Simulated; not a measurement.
# Cs2ICl6, r2SCAN: a self-consistent calculation at fixed positions

Program: an electronic-structure code (development build), plane waves with its own PAW datasets. The cell is a known structure type with other elements put in, at an estimated volume. It was generated, and needn't be a real material.

## Input

Lengths are in Å, energies in eV and positions fractional. Keys for the starting density, mixing and convergence are left out.

```yaml
crystal:
  lattice:
    - [0.0, 5.209902, 5.209902]
    - [5.209902, 0.0, 5.209902]
    - [5.209902, 5.209902, 0.0]
  atoms:
    - { symbol: Cs, position: [0.25, 0.25, 0.25] }
    - { symbol: Cs, position: [0.75, 0.75, 0.75] }
    - { symbol: I, position: [0.0, 0.0, 0.0] }
    - { symbol: Cl, position: [0.77, 0.23, 0.23] }
    - { symbol: Cl, position: [0.23, 0.77, 0.23] }
    - { symbol: Cl, position: [0.23, 0.77, 0.77] }
    - { symbol: Cl, position: [0.77, 0.23, 0.77] }
    - { symbol: Cl, position: [0.23, 0.23, 0.77] }
    - { symbol: Cl, position: [0.77, 0.77, 0.23] }
kpoints:
  mp_grid: { grid: [3, 3, 3], shift: [0.0, 0.0, 0.0] }
magnetization:
  spin_polarized: false
scf:
  occupations: { method: fermi_dirac }
  lower_state_search: "off"
hamiltonian:
  pseudopotentials: { kind: paw }
  xc: r2scan
basis:
  ecutwfc: 500
```

## Result

- Free energy: -25409.3982 eV per cell, -2823.2665 eV per atom (its zero depends on the PAW datasets)
- Energy extrapolated to zero smearing: -25409.3339 eV per cell
- Valence electrons: 77
- k-points at the start of the run: 4
- Spin: not polarised

Electrons near each atom are the smooth valence density's integral over a sphere (radii in Å: Cs 1.40, I 1.40, Cl 1.28). The spheres may overlap, only waves up to 11 Å⁻¹ are summed, and the values aren't ionic charges.

| Atom | Electrons |
|---|---|
| Cs 1 | 6.68 |
| Cs 2 | 6.68 |
| I 3 | 15.25 |
| Cl 4 | 6.27 |
| Cl 5 | 6.27 |
| Cl 6 | 6.27 |
| Cl 7 | 6.27 |
| Cl 8 | 6.27 |
| Cl 9 | 6.27 |

Long-wave Fourier components of the smooth valence density, as its integral over the cell times exp(-iG·r), in electrons:

| h k l | d, Å | Re | Im |
|---|---|---|---|
| 0 0 1 | 6.016 | 18.7 | 0.00 |
| 0 1 0 | 6.016 | 18.7 | 0.00 |
| 1 0 0 | 6.016 | 18.7 | 0.00 |
| 1 1 1 | 6.016 | 18.7 | 0.00 |
| 0 1 1 | 5.210 | 13.3 | 0.00 |
| 1 0 1 | 5.210 | 13.3 | 0.00 |
| 1 1 0 | 5.210 | 13.3 | 0.00 |
| 0 1 -1 | 3.684 | 11.5 | 0.00 |
| 1 0 -1 | 3.684 | 11.5 | 0.00 |
| 1 1 2 | 3.684 | 11.5 | 0.00 |
| 1 -1 0 | 3.684 | 11.5 | 0.00 |
| 1 2 1 | 3.684 | 11.5 | 0.00 |
| 2 1 1 | 3.684 | 11.5 | 0.00 |
| 0 1 2 | 3.142 | 9.35 | 0.00 |

This state isn't known to be the ground state.
